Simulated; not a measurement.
# Y4F4S4, r2SCAN: a self-consistent calculation at fixed positions

Program: an electronic-structure code (development build), plane waves with its own PAW datasets. The cell is strained, with displaced atoms. It was generated, and needn't be a real material.

## Input

Lengths are in Å, energies in eV and positions fractional. Keys for the starting density, mixing and convergence are left out.

```yaml
crystal:
  lattice:
    - [3.869051, 0.064112, 0.092794]
    - [-1.879003, 3.541565, -0.109249]
    - [0.381821, -0.298626, 16.283254]
  atoms:
    - { symbol: "Y", position: [0.317701, 0.685281, 0.255985] }
    - { symbol: "Y", position: [0.656574, 0.360076, 0.748717] }
    - { symbol: F, position: [0.335262, 0.680116, 0.753201] }
    - { symbol: F, position: [0.670525, 0.346535, 0.253791] }
    - { symbol: S, position: [0.345407, 0.685798, 0.083582] }
    - { symbol: S, position: [0.653417, 0.329336, 0.586186] }
    - { symbol: S, position: [0.331043, 0.635695, 0.417659] }
    - { symbol: S, position: [0.615762, 0.327117, 0.921109] }
    - { symbol: F, position: [0.997571, 0.006136, 0.249381] }
    - { symbol: F, position: [0.974402, 0.985079, 0.752444] }
    - { symbol: "Y", position: [0.006736, 0.978014, 0.004813] }
    - { symbol: "Y", position: [0.00472, 0.998987, 0.499465] }
kpoints:
  mp_grid: { grid: [5, 5, 2], shift: [0.5, 0.5, 0.5] }
magnetization:
  spin_polarized: false
scf:
  occupations: { method: gaussian, width: 0.0376 }
  lower_state_search: "off"
hamiltonian:
  pseudopotentials: { kind: paw }
  xc: r2scan
basis:
  ecutwfc: 500
```

## Result

- Free energy: -22328.2603 eV per cell, -1860.6884 eV per atom (its zero depends on the PAW datasets)
- Energy extrapolated to zero smearing: -22328.2603 eV per cell
- Valence electrons: 96
- k-points at the start of the run: 25
- Spin: not polarised

Electrons near each atom are the smooth valence density's integral over a sphere (radii in Å: Y 1.40, F 0.96, S 1.32). The spheres may overlap, only waves up to 11 Å⁻¹ are summed, and the values aren't ionic charges.

| Atom | Electrons |
|---|---|
| Y 1 | 8.83 |
| Y 2 | 8.83 |
| F 3 | 6.80 |
| F 4 | 6.80 |
| S 5 | 5.55 |
| S 6 | 5.52 |
| S 7 | 5.55 |
| S 8 | 5.51 |
| F 9 | 6.80 |
| F 10 | 6.80 |
| Y 11 | 8.96 |
| Y 12 | 8.88 |

Long-wave Fourier components of the smooth valence density, as its integral over the cell times exp(-iG·r), in electrons:

| h k l | d, Å | Re | Im |
|---|---|---|---|
| 0 0 1 | 16.261 | -0.21 | -0.36 |
| 0 0 2 | 8.131 | -16.1 | 0.50 |
| 0 0 3 | 5.420 | 1.31 | -0.88 |
| 0 0 4 | 4.065 | 44.4 | -2.51 |
| 0 1 0 | 3.570 | 4.93 | 2.35 |
| 0 1 -1 | 3.515 | -4.13 | 1.92 |
| 0 1 1 | 3.461 | 5.98 | 0.62 |
| 1 0 0 | 3.447 | 4.12 | -0.49 |
| 1 0 1 | 3.389 | -6.66 | -2.08 |
| 1 0 -1 | 3.355 | 5.46 | 1.32 |
| 1 -1 0 | 3.352 | 6.65 | -2.49 |
| 1 -1 1 | 3.322 | 5.62 | 0.37 |
| 0 1 -2 | 3.315 | 8.54 | 0.19 |
| 0 0 5 | 3.252 | -0.66 | -0.81 |

This state isn't known to be the ground state.
